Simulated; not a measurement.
# Cr3Al11Os, r2SCAN: a self-consistent calculation at fixed positions

Program: an electronic-structure code (development build), plane waves with its own PAW datasets. The cell is a crystal's, with a point defect. It was generated, and needn't be a real material.

## Input

Lengths are in Å, energies in eV and positions fractional. Keys for the starting density, mixing and convergence are left out.

```yaml
crystal:
  lattice:
    - [5.1325, 0.013507, -0.119633]
    - [2.543447, -8.970171, -0.221429]
    - [1.030992, -0.090914, -4.939794]
  atoms:
    - { symbol: Cr, position: [0.298578, 0.282498, 0.155735] }
    - { symbol: Cr, position: [0.588046, 0.741594, 0.198426] }
    - { symbol: Al, position: [0.24624, 0.988262, 0.003983] }
    - { symbol: Cr, position: [0.791104, 0.008546, 0.832485] }
    - { symbol: Al, position: [0.616954, 0.011308, 0.356242] }
    - { symbol: Al, position: [0.816806, 0.236432, 0.085685] }
    - { symbol: Al, position: [0.066787, 0.765427, 0.056818] }
    - { symbol: Al, position: [0.469283, 0.248409, 0.662245] }
    - { symbol: Al, position: [0.681554, 0.750071, 0.681958] }
    - { symbol: Al, position: [0.045988, 0.15634, 0.528109] }
    - { symbol: Os, position: [0.171824, 0.842607, 0.556673] }
    - { symbol: Al, position: [0.843151, 0.462076, 0.465811] }
    - { symbol: Al, position: [0.294156, 0.53813, 0.422399] }
    - { symbol: Al, position: [0.001601, 0.498796, 0.926289] }
    - { symbol: Al, position: [0.455969, 0.523014, 0.946304] }
kpoints:
  mp_grid: { grid: [4, 2, 4], shift: [0.0, 0.0, 0.0] }
magnetization:
  spin_polarized: false
scf:
  occupations: { method: fermi_dirac, width: 0.0927 }
  lower_state_search: "off"
hamiltonian:
  pseudopotentials: { kind: paw }
  xc: r2scan
basis:
  ecutwfc: 500
```

## Result

- Free energy: -27488.8770 eV per cell, -1832.5918 eV per atom (its zero depends on the PAW datasets)
- Energy extrapolated to zero smearing: -27488.7433 eV per cell
- Valence electrons: 91
- k-points at the start of the run: 20
- Spin: not polarised

Electrons near each atom are the smooth valence density's integral over a sphere (radii in Å: Cr 1.40, Al 1.40, Os 1.40). The spheres may overlap, only waves up to 11 Å⁻¹ are summed, and the values aren't ionic charges.

| Atom | Electrons |
|---|---|
| Cr 1 | 13.61 |
| Cr 2 | 13.60 |
| Al 3 | 2.19 |
| Cr 4 | 13.79 |
| Al 5 | 2.17 |
| Al 6 | 2.26 |
| Al 7 | 2.48 |
| Al 8 | 2.23 |
| Al 9 | 2.25 |
| Al 10 | 2.42 |
| Os 11 | 14.95 |
| Al 12 | 2.23 |
| Al 13 | 2.30 |
| Al 14 | 2.39 |
| Al 15 | 2.43 |

Long-wave Fourier components of the smooth valence density, as its integral over the cell times exp(-iG·r), in electrons:

| h k l | d, Å | Re | Im |
|---|---|---|---|
| 0 1 0 | 8.972 | 15.1 | 10.3 |
| 0 0 1 | 4.912 | 4.79 | -5.80 |
| 1 0 0 | 4.832 | -3.80 | -4.55 |
| 1 1 0 | 4.800 | 0.51 | 5.47 |
| 0 2 0 | 4.486 | -13.5 | 11.7 |
| 0 1 1 | 4.378 | -3.80 | 2.96 |
| 0 1 -1 | 4.243 | -0.49 | -24.0 |
| 1 1 1 | 3.907 | -26.4 | 24.4 |
| 1 0 1 | 3.875 | -16.0 | 24.0 |
| 1 -1 0 | 3.861 | 12.9 | 8.61 |
| 1 2 0 | 3.812 | 26.3 | 20.4 |
| 0 2 1 | 3.376 | 0.44 | 16.7 |
| 1 2 1 | 3.348 | -5.55 | -7.52 |
| 1 -1 1 | 3.287 | 14.1 | 1.70 |

This state isn't known to be the ground state.
